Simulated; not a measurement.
# K2Nd2S4, PBE +U: a self-consistent calculation at fixed positions

Program: an electronic-structure code (development build), plane waves with its own PAW datasets. The cell matches entry 2020009 of the Crystallography Open Database, at 0.968 times its volume per atom.

## Input

Lengths are in Å, energies in eV and positions fractional. Keys for the starting density, mixing and convergence are left out.

```yaml
crystal:
  lattice:
    - [2.05888945, -1.18870125, 14.44253621]
    - [-2.05888945, 1.18870125, 7.2212681]
    - [2.05888945, 3.56610375, 0.0]
  atoms:
    - { symbol: K, position: [0.0, 0.0, 0.0] }
    - { symbol: K, position: [0.5, 0.0, 0.5] }
    - { symbol: Nd, position: [0.0, 0.5, 0.5] }
    - { symbol: Nd, position: [0.5, 0.5, 0.0] }
    - { symbol: S, position: [0.23595, 0.23595, 0.0] }
    - { symbol: S, position: [0.73595, 0.23595, 0.5] }
    - { symbol: S, position: [0.26405, 0.76405, 0.5] }
    - { symbol: S, position: [0.76405, 0.76405, 0.0] }
kpoints:
  mp_grid: { grid: [3, 5, 5], shift: [0.5, 0.5, 0.0] }
magnetization:
  spin_polarized: true
scf:
  occupations: { method: fermi_dirac }
hamiltonian:
  pseudopotentials: { kind: paw }
  xc: pbe
  hubbard:
    projectors: all-electron-ortho-atomic
    sites: [{ species: Nd, l: f, u_eff: 5.17 }]
basis:
  ecutwfc: 420
```

## Result

- Free energy: -21359.3567 eV per cell, -2669.9196 eV per atom (its zero depends on the PAW datasets)
- Energy extrapolated to zero smearing: -21359.3567 eV per cell
- Valence electrons: 70
- k-points at the start of the run: 38 (the crystal's symmetry wasn't imposed)
- Spin: collinear
- Total spin moment of the cell: about 6.0 μB

Electrons near each atom are the smooth valence density's integral over a sphere (radii in Å: K 1.40, Nd 1.40, S 1.32). The spheres may overlap, only waves up to 11 Å⁻¹ are summed, and the values aren't ionic charges. The spin moments are the program's own, from other spheres that don't overlap.

| Atom | Electrons | Spin moment, μB |
|---|---|---|
| K 1 | 7.86 | 0.00 |
| K 2 | 7.86 | 0.00 |
| Nd 3 | 11.45 | 2.98 |
| Nd 4 | 11.45 | 2.98 |
| S 5 | 5.40 | -0.03 |
| S 6 | 5.40 | -0.03 |
| S 7 | 5.40 | -0.03 |
| S 8 | 5.40 | -0.03 |

Long-wave Fourier components of the smooth valence density, as its integral over the cell times exp(-iG·r), in electrons:

| h k l | d, Å | Re | Im |
|---|---|---|---|
| 2 1 0 | 7.221 | -13.6 | 0.00 |
| 4 2 0 | 3.611 | 15.4 | 0.00 |
| 1 0 -1 | 3.519 | -2.69 | 0.00 |
| 1 0 1 | 3.519 | -2.69 | 0.00 |
| 0 1 0 | 3.519 | -2.69 | 0.00 |
| 1 1 1 | 3.387 | 13.2 | 0.00 |
| 2 0 0 | 3.387 | 13.2 | 0.00 |
| 1 1 -1 | 3.387 | 13.2 | 0.00 |
| 3 1 -1 | 2.978 | 33.0 | 0.00 |
| 3 1 1 | 2.978 | 33.0 | 0.00 |
| 2 2 0 | 2.978 | 33.0 | 0.00 |
| 3 2 1 | 2.753 | 1.61 | 0.00 |
| 4 1 0 | 2.753 | 1.61 | 0.00 |
| 3 2 -1 | 2.753 | 1.61 | 0.00 |

This state isn't known to be the ground state. An open f shell has many self-consistent states, and a run often ends in a higher one.
